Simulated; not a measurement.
# RbRe, a composed functional: a self-consistent calculation at fixed positions

Program: an electronic-structure code (development build), plane waves with its own PAW datasets. The cell is a known structure type with other elements put in, at an estimated volume. It was generated, and needn't be a real material.

## Input

Lengths are in Å, energies in eV and positions fractional. Keys for the starting density, mixing and convergence are left out.

```yaml
crystal:
  lattice:
    - [3.52285214, 0.0, 0.0]
    - [0.0, 3.52285214, 0.0]
    - [0.0, 0.0, 3.52285214]
  atoms:
    - { symbol: Rb, position: [0.0, 0.0, 0.0] }
    - { symbol: Re, position: [0.5, 0.5, 0.5] }
kpoints:
  mp_grid: { grid: [5, 5, 5], shift: [0.0, 0.0, 0.0] }
magnetization:
  spin_polarized: false
scf:
  occupations: { method: fermi_dirac, width: 0.0173 }
  lower_state_search: "off"
hamiltonian:
  pseudopotentials: { kind: paw }
  xc: { exchange: { slater: 0.64, rpw86: 0.36 }, correlation: lyp }
basis:
  ecutwfc: 420
```

## Result

- Free energy: -13843.8062 eV per cell, -6921.9031 eV per atom (its zero depends on the PAW datasets)
- Energy extrapolated to zero smearing: -13843.8015 eV per cell
- Valence electrons: 24
- k-points at the start of the run: 10
- Spin: not polarised

Electrons near each atom are the smooth valence density's integral over a sphere (radii in Å: Rb 1.40, Re 1.40). The spheres may overlap, only waves up to 11 Å⁻¹ are summed, and the values aren't ionic charges.

| Atom | Electrons |
|---|---|
| Rb 1 | 7.75 |
| Re 2 | 13.32 |

Long-wave Fourier components of the smooth valence density, as its integral over the cell times exp(-iG·r), in electrons:

| h k l | d, Å | Re | Im |
|---|---|---|---|
| 0 0 1 | 3.523 | -4.57 | 0.00 |
| 0 1 0 | 3.523 | -4.57 | 0.00 |
| 1 0 0 | 3.523 | -4.57 | 0.00 |
| 0 1 1 | 2.491 | 9.59 | 0.00 |
| 0 1 -1 | 2.491 | 9.59 | 0.00 |
| 1 0 1 | 2.491 | 9.59 | 0.00 |
| 1 0 -1 | 2.491 | 9.59 | 0.00 |
| 1 1 0 | 2.491 | 9.59 | 0.00 |
| 1 -1 0 | 2.491 | 9.59 | 0.00 |
| 1 1 1 | 2.034 | -2.79 | 0.00 |
| 1 1 -1 | 2.034 | -2.79 | 0.00 |
| 1 -1 1 | 2.034 | -2.79 | 0.00 |
| 1 -1 -1 | 2.034 | -2.79 | 0.00 |
| 0 0 2 | 1.761 | 4.65 | 0.00 |

This state isn't known to be the ground state.
